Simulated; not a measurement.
# P6Sn2, r2SCAN: a self-consistent calculation at fixed positions

Program: an electronic-structure code (development build), plane waves with its own PAW datasets. The cell is strained, with displaced atoms. It was generated, and needn't be a real material.

## Input

Lengths are in Å, energies in eV and positions fractional. Keys for the starting density, mixing and convergence are left out.

```yaml
crystal:
  lattice:
    - [3.655931, 2.147188, 3.561634]
    - [-3.6047, 2.212656, 3.467902]
    - [0.082313, -4.317985, 3.489324]
  atoms:
    - { symbol: P, position: [0.818413, 0.269799, 0.8035] }
    - { symbol: P, position: [0.818887, 0.77903, 0.258478] }
    - { symbol: P, position: [0.233358, 0.813521, 0.774993] }
    - { symbol: P, position: [0.181841, 0.744733, 0.243639] }
    - { symbol: P, position: [0.727705, 0.188063, 0.236427] }
    - { symbol: P, position: [0.200565, 0.204715, 0.734437] }
    - { symbol: Sn, position: [0.2313, 0.27711, 0.283282] }
    - { symbol: Sn, position: [0.75319, 0.718638, 0.756816] }
kpoints:
  mp_grid: { grid: [4, 4, 3], shift: [0.5, 0.0, 0.5] }
magnetization:
  spin_polarized: false
scf:
  occupations: { method: gaussian, width: 0.0546 }
  lower_state_search: "off"
hamiltonian:
  pseudopotentials: { kind: paw }
  xc: r2scan
basis:
  ecutwfc: 500
```

## Result

- Free energy: -16631.0056 eV per cell, -2078.8757 eV per atom (its zero depends on the PAW datasets)
- Energy extrapolated to zero smearing: -16631.0027 eV per cell
- Valence electrons: 58
- k-points at the start of the run: 24
- Spin: not polarised

Electrons near each atom are the smooth valence density's integral over a sphere (radii in Å: P 1.39, Sn 1.40). The spheres may overlap, only waves up to 11 Å⁻¹ are summed, and the values aren't ionic charges.

| Atom | Electrons |
|---|---|
| P 1 | 4.76 |
| P 2 | 4.93 |
| P 3 | 4.55 |
| P 4 | 4.80 |
| P 5 | 4.50 |
| P 6 | 4.95 |
| Sn 7 | 12.28 |
| Sn 8 | 12.24 |

Long-wave Fourier components of the smooth valence density, as its integral over the cell times exp(-iG·r), in electrons:

| h k l | d, Å | Re | Im |
|---|---|---|---|
| 0 0 1 | 5.507 | -0.22 | 0.01 |
| 1 0 0 | 5.461 | 7.11 | -0.12 |
| 0 1 0 | 5.414 | -0.28 | 0.07 |
| 1 1 0 | 4.104 | -14.5 | -0.82 |
| 1 0 1 | 4.096 | -14.0 | 2.47 |
| 0 1 1 | 3.983 | -13.3 | 1.72 |
| 0 1 -1 | 3.749 | 13.6 | 2.10 |
| 1 0 -1 | 3.690 | 13.6 | 3.60 |
| 1 -1 0 | 3.629 | 13.9 | -0.71 |
| 1 1 1 | 3.505 | 11.6 | -0.53 |
| 1 1 -1 | 3.111 | -4.75 | -0.32 |
| 1 -1 1 | 3.071 | 0.96 | 0.06 |
| 1 -1 -1 | 2.991 | -6.11 | -1.06 |
| 0 0 2 | 2.753 | -22.6 | 4.55 |

This state isn't known to be the ground state.
